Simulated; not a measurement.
# EuCo2Al9, LDA: a self-consistent calculation at fixed positions

Program: an electronic-structure code (development build), plane waves with its own PAW datasets. The cell is a slab in vacuum. It was generated, and needn't be a real material.

## Input

Lengths are in Å, energies in eV and positions fractional. Keys for the starting density, mixing and convergence are left out.

```yaml
crystal:
  lattice:
    - [7.752877, 0.0, 0.0]
    - [-0.025193, 3.851825, 0.0]
    - [0.0, 0.0, 17.672027]
  atoms:
    - { symbol: Eu, position: [0.132045, 0.993012, 0.102124] }
    - { symbol: Co, position: [0.109493, 0.96029, 0.357947] }
    - { symbol: Co, position: [0.635216, 0.983252, 0.234181] }
    - { symbol: Al, position: [0.632223, 0.982706, 0.099769] }
    - { symbol: Al, position: [0.857644, 0.992156, 0.296778] }
    - { symbol: Al, position: [0.380282, 0.016087, 0.295549] }
    - { symbol: Al, position: [0.129482, 0.539, 0.274528] }
    - { symbol: Al, position: [0.443683, 0.441262, 0.198461] }
    - { symbol: Al, position: [0.445046, 0.521693, 0.02527] }
    - { symbol: Al, position: [0.614207, 0.464321, 0.326592] }
    - { symbol: Al, position: [0.826056, 0.51643, 0.023782] }
    - { symbol: Al, position: [0.804423, 0.510496, 0.181591] }
kpoints:
  mp_grid: { grid: [3, 5, 1], shift: [0.0, 0.0, 0.0] }
magnetization:
  spin_polarized: false
scf:
  occupations: { method: methfessel_paxton, width: 0.209 }
  lower_state_search: "off"
hamiltonian:
  pseudopotentials: { kind: paw }
  xc: lda
basis:
  ecutwfc: 420
```

## Result

- Free energy: -23296.3294 eV per cell, -1941.3608 eV per atom (its zero depends on the PAW datasets)
- Energy extrapolated to zero smearing: -23296.2582 eV per cell
- Valence electrons: 78
- k-points at the start of the run: 8
- Spin: not polarised

Electrons near each atom are the smooth valence density's integral over a sphere (radii in Å: Eu 1.40, Co 1.39, Al 1.40). The spheres may overlap, only waves up to 11 Å⁻¹ are summed, and the values aren't ionic charges.

| Atom | Electrons |
|---|---|
| Eu 1 | 14.68 |
| Co 2 | 16.67 |
| Co 3 | 17.47 |
| Al 4 | 2.19 |
| Al 5 | 2.65 |
| Al 6 | 2.45 |
| Al 7 | 2.24 |
| Al 8 | 2.32 |
| Al 9 | 1.83 |
| Al 10 | 2.17 |
| Al 11 | 1.86 |
| Al 12 | 2.22 |

Long-wave Fourier components of the smooth valence density, as its integral over the cell times exp(-iG·r), in electrons:

| h k l | d, Å | Re | Im |
|---|---|---|---|
| 0 0 1 | 17.672 | 11.1 | -58.6 |
| 0 0 2 | 8.836 | -21.3 | -3.99 |
| 1 0 0 | 7.753 | 7.51 | -4.79 |
| 1 0 1 | 7.100 | -3.03 | -1.05 |
| 1 0 -1 | 7.100 | -2.51 | 3.97 |
| 0 0 3 | 5.891 | 9.72 | -2.62 |
| 1 0 2 | 5.828 | 13.7 | -5.02 |
| 1 0 -2 | 5.828 | 5.73 | -17.0 |
| 1 0 3 | 4.690 | -11.9 | -29.9 |
| 1 0 -3 | 4.690 | 31.6 | 12.9 |
| 0 0 4 | 4.418 | -7.14 | -12.0 |
| 2 0 0 | 3.876 | -0.15 | -37.5 |
| 0 1 0 | 3.852 | 36.1 | 5.49 |
| 1 0 4 | 3.838 | -36.6 | 11.9 |

This state isn't known to be the ground state.
